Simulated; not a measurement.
# TlC2, PBE0: a self-consistent calculation at fixed positions

Program: an electronic-structure code (development build), plane waves with its own PAW datasets. The cell is a known structure type with other elements put in, then strained and with its atoms displaced. It was generated, and needn't be a real material.

## Input

Lengths are in Å, energies in eV and positions fractional. Keys for the starting density, mixing and convergence are left out.

```yaml
crystal:
  lattice:
    - [1.734684, 2.82783, 0.085696]
    - [-1.696292, 2.805664, 0.088454]
    - [-0.003083, 0.112356, 3.682874]
  atoms:
    - { symbol: Tl, position: [0.053983, 0.95161, 0.007469] }
    - { symbol: C, position: [0.374375, 0.290029, 0.483383] }
    - { symbol: C, position: [0.633063, 0.715765, 0.523002] }
kpoints:
  mp_grid: { grid: [4, 4, 3], shift: [0, 0, 0] }
magnetization:
  spin_polarized: false
scf:
  occupations: { method: fermi_dirac }
hamiltonian:
  pseudopotentials: { kind: paw }
  xc: pbe0
basis:
  ecutwfc: 420
```

## Result

The hybrid ran on the mesh above. Its free energy and density were then corrected to a 6×6×5 mesh, by adding the change that a PBE run showed between the two meshes.

- Free energy: -11937.8770 eV per cell, -3979.2923 eV per atom (its zero depends on the PAW datasets)
- Valence electrons: 21
- k-points at the start of the run: 26
- Spin: not polarised

Electrons near each atom are the smooth valence density's integral over a sphere (radii in Å: Tl 1.40, C 1.06). The spheres may overlap, only waves up to 11 Å⁻¹ are summed, and the values aren't ionic charges.

| Atom | Electrons |
|---|---|
| Tl 1 | 11.42 |
| C 2 | 3.55 |
| C 3 | 3.57 |

Long-wave Fourier components of the smooth valence density, as its integral over the cell times exp(-iG·r), in electrons:

| h k l | d, Å | Re | Im |
|---|---|---|---|
| 0 0 1 | 3.678 | 2.94 | -0.28 |
| 1 0 0 | 2.946 | 3.44 | -2.18 |
| 0 1 0 | 2.912 | 5.30 | 2.02 |
| 1 1 0 | 2.813 | 4.13 | -0.13 |
| 1 0 1 | 2.334 | 6.38 | -1.96 |
| 0 1 1 | 2.321 | 5.18 | 1.24 |
| 1 1 1 | 2.303 | 6.93 | -0.52 |
| 1 0 -1 | 2.266 | 6.84 | -1.39 |
| 0 1 -1 | 2.246 | 5.53 | 1.61 |
| 1 1 -1 | 2.171 | 5.65 | 0.03 |
| 0 0 2 | 1.839 | 4.82 | -0.37 |
| 1 -1 0 | 1.715 | 3.43 | -1.66 |
| 2 1 0 | 1.655 | 3.63 | -1.00 |
| 1 2 0 | 1.636 | 3.41 | 0.58 |

This state isn't known to be the ground state.
